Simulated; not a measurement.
# La4Pb2Zn10, PBE: a self-consistent calculation at fixed positions

Program: an electronic-structure code (development build), plane waves with its own PAW datasets. The cell matches entry 4335666 of the Crystallography Open Database, at 1.029 times its volume per atom.

## Input

Lengths are in Å, energies in eV and positions fractional. Keys for the starting density, mixing and convergence are left out.

```yaml
crystal:
  lattice:
    - [4.599048, 0.0, 0.0]
    - [2.299524, -8.50006, 0.0]
    - [0.0, 0.0, -9.260796]
  atoms:
    - { symbol: La, position: [0.7941, 0.4118, 0.75] }
    - { symbol: La, position: [0.2059, 0.5882, 0.25] }
    - { symbol: La, position: [0.0, 0.0, 0.0] }
    - { symbol: La, position: [0.0, 0.0, 0.5] }
    - { symbol: Pb, position: [0.44414, 0.11172, 0.75] }
    - { symbol: Pb, position: [0.55586, 0.88828, 0.25] }
    - { symbol: Zn, position: [0.18537, 0.62926, 0.89151] }
    - { symbol: Zn, position: [0.81463, 0.37074, 0.39151] }
    - { symbol: Zn, position: [0.81463, 0.37074, 0.10849] }
    - { symbol: Zn, position: [0.18537, 0.62926, 0.60849] }
    - { symbol: Zn, position: [0.34295, 0.3141, 0.98612] }
    - { symbol: Zn, position: [0.65705, 0.6859, 0.48612] }
    - { symbol: Zn, position: [0.65705, 0.6859, 0.01388] }
    - { symbol: Zn, position: [0.34295, 0.3141, 0.51388] }
    - { symbol: Zn, position: [0.60411, 0.79178, 0.75] }
    - { symbol: Zn, position: [0.39589, 0.20822, 0.25] }
kpoints:
  mp_grid: { grid: [4, 2, 2], shift: [0.0, 0.0, 0.5] }
magnetization:
  spin_polarized: false
scf:
  occupations: { method: fermi_dirac }
  lower_state_search: "off"
hamiltonian:
  pseudopotentials: { kind: paw }
  xc: pbe
basis:
  ecutwfc: 420
```

## Result

- Free energy: -82010.1170 eV per cell, -5125.6323 eV per atom (its zero depends on the PAW datasets)
- Energy extrapolated to zero smearing: -82010.0042 eV per cell
- Valence electrons: 192
- k-points at the start of the run: 6
- Spin: not polarised

Electrons near each atom are the smooth valence density's integral over a sphere (radii in Å: La 1.40, Pb 1.40, Zn 1.40). The spheres may overlap, only waves up to 11 Å⁻¹ are summed, and the values aren't ionic charges.

| Atom | Electrons |
|---|---|
| La 1 | 8.21 |
| La 2 | 8.21 |
| La 3 | 8.15 |
| La 4 | 8.15 |
| Pb 5 | 12.24 |
| Pb 6 | 12.24 |
| Zn 7 | 11.27 |
| Zn 8 | 11.27 |
| Zn 9 | 11.27 |
| Zn 10 | 11.27 |
| Zn 11 | 11.31 |
| Zn 12 | 11.31 |
| Zn 13 | 11.31 |
| Zn 14 | 11.31 |
| Zn 15 | 11.21 |
| Zn 16 | 11.21 |

Long-wave Fourier components of the smooth valence density, as its integral over the cell times exp(-iG·r), in electrons:

| h k l | d, Å | Re | Im |
|---|---|---|---|
| 0 1 0 | 8.500 | -21.0 | 0.00 |
| 0 1 1 | 6.262 | -13.2 | 0.00 |
| 0 1 -1 | 6.262 | 13.2 | 0.00 |
| 0 0 2 | 4.630 | 6.98 | 0.00 |
| 1 0 0 | 4.439 | -24.7 | 0.00 |
| 1 1 0 | 4.439 | -24.7 | 0.00 |
| 0 2 0 | 4.250 | -25.0 | 0.00 |
| 0 1 2 | 4.066 | -18.2 | 0.00 |
| 0 1 -2 | 4.066 | -18.2 | 0.00 |
| 1 0 1 | 4.003 | 8.66 | 0.00 |
| 1 0 -1 | 4.003 | -8.66 | 0.00 |
| 1 1 1 | 4.003 | -8.66 | 0.00 |
| 1 1 -1 | 4.003 | 8.66 | 0.00 |
| 0 2 1 | 3.863 | 20.5 | 0.00 |

This state isn't known to be the ground state.
